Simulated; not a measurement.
# CoAlF5, r2SCAN +U: a self-consistent calculation at fixed positions

Program: an electronic-structure code (development build), plane waves with its own PAW datasets. The cell is a known structure type with other elements put in, then strained and with its atoms displaced. It was generated, and needn't be a real material.

## Input

Lengths are in Å, energies in eV and positions fractional. Keys for the starting density, mixing and convergence are left out.

```yaml
crystal:
  lattice:
    - [-0.002728, -0.005553, 3.599206]
    - [3.746759, -3.080343, 1.801596]
    - [3.808907, 3.151506, -1.807293]
  atoms:
    - { symbol: Co, position: [0.004987, 0.001128, 0.001454] }
    - { symbol: Al, position: [0.99924, 0.5007, 0.502985] }
    - { symbol: F, position: [0.004961, 0.74248, 0.749398] }
    - { symbol: F, position: [0.002581, 0.252272, 0.259853] }
    - { symbol: F, position: [0.505319, 0.496956, 0.502417] }
    - { symbol: F, position: [0.719099, 0.786296, 0.210536] }
    - { symbol: F, position: [0.278774, 0.218462, 0.786985] }
kpoints:
  mp_grid: { grid: [6, 4, 4], shift: [0.5, 0.5, 0.0] }
magnetization:
  spin_polarized: false
scf:
  occupations: { method: fermi_dirac }
  lower_state_search: "off"
hamiltonian:
  pseudopotentials: { kind: paw }
  xc: r2scan
  hubbard:
    projectors: all-electron-ortho-atomic
    sites: [{ species: Co, l: d, u_eff: 6.36 }]
basis:
  ecutwfc: 500
```

## Result

- Free energy: -9723.5115 eV per cell, -1389.0731 eV per atom (its zero depends on the PAW datasets)
- Energy extrapolated to zero smearing: -9723.4622 eV per cell
- Valence electrons: 55
- k-points at the start of the run: 48
- Spin: not polarised

Electrons near each atom are the smooth valence density's integral over a sphere (radii in Å: Co 1.39, Al 1.40, F 0.96). The spheres may overlap, only waves up to 11 Å⁻¹ are summed, and the values aren't ionic charges.

| Atom | Electrons |
|---|---|
| Co 1 | 16.17 |
| Al 2 | 4.56 |
| F 3 | 6.80 |
| F 4 | 6.79 |
| F 5 | 6.86 |
| F 6 | 6.77 |
| F 7 | 6.79 |

Eigenvalues of the Hubbard occupation matrices (for one spin):

- Co 1 3d: 0.10 0.56 1.00 1.00 1.00

Long-wave Fourier components of the smooth valence density, as its integral over the cell times exp(-iG·r), in electrons:

| h k l | d, Å | Re | Im |
|---|---|---|---|
| 0 0 1 | 4.850 | 9.50 | 0.03 |
| 0 1 0 | 4.760 | 9.17 | -0.28 |
| 0 1 1 | 3.777 | 20.3 | -0.15 |
| 1 0 -1 | 3.251 | 6.16 | -0.40 |
| 1 1 0 | 3.247 | 6.34 | -0.49 |
| 1 1 -1 | 3.120 | 15.7 | -0.06 |
| 0 1 -1 | 3.113 | 19.7 | 0.97 |
| 1 0 0 | 3.112 | 16.5 | -0.49 |
| 0 0 2 | 2.425 | -2.14 | 0.07 |
| 1 0 -2 | 2.418 | -5.97 | -0.42 |
| 1 1 1 | 2.412 | -5.25 | -0.04 |
| 1 2 0 | 2.393 | -5.44 | -0.55 |
| 1 -1 -1 | 2.392 | -4.69 | 0.10 |
| 0 2 0 | 2.380 | -2.31 | -0.03 |

This state isn't known to be the ground state.
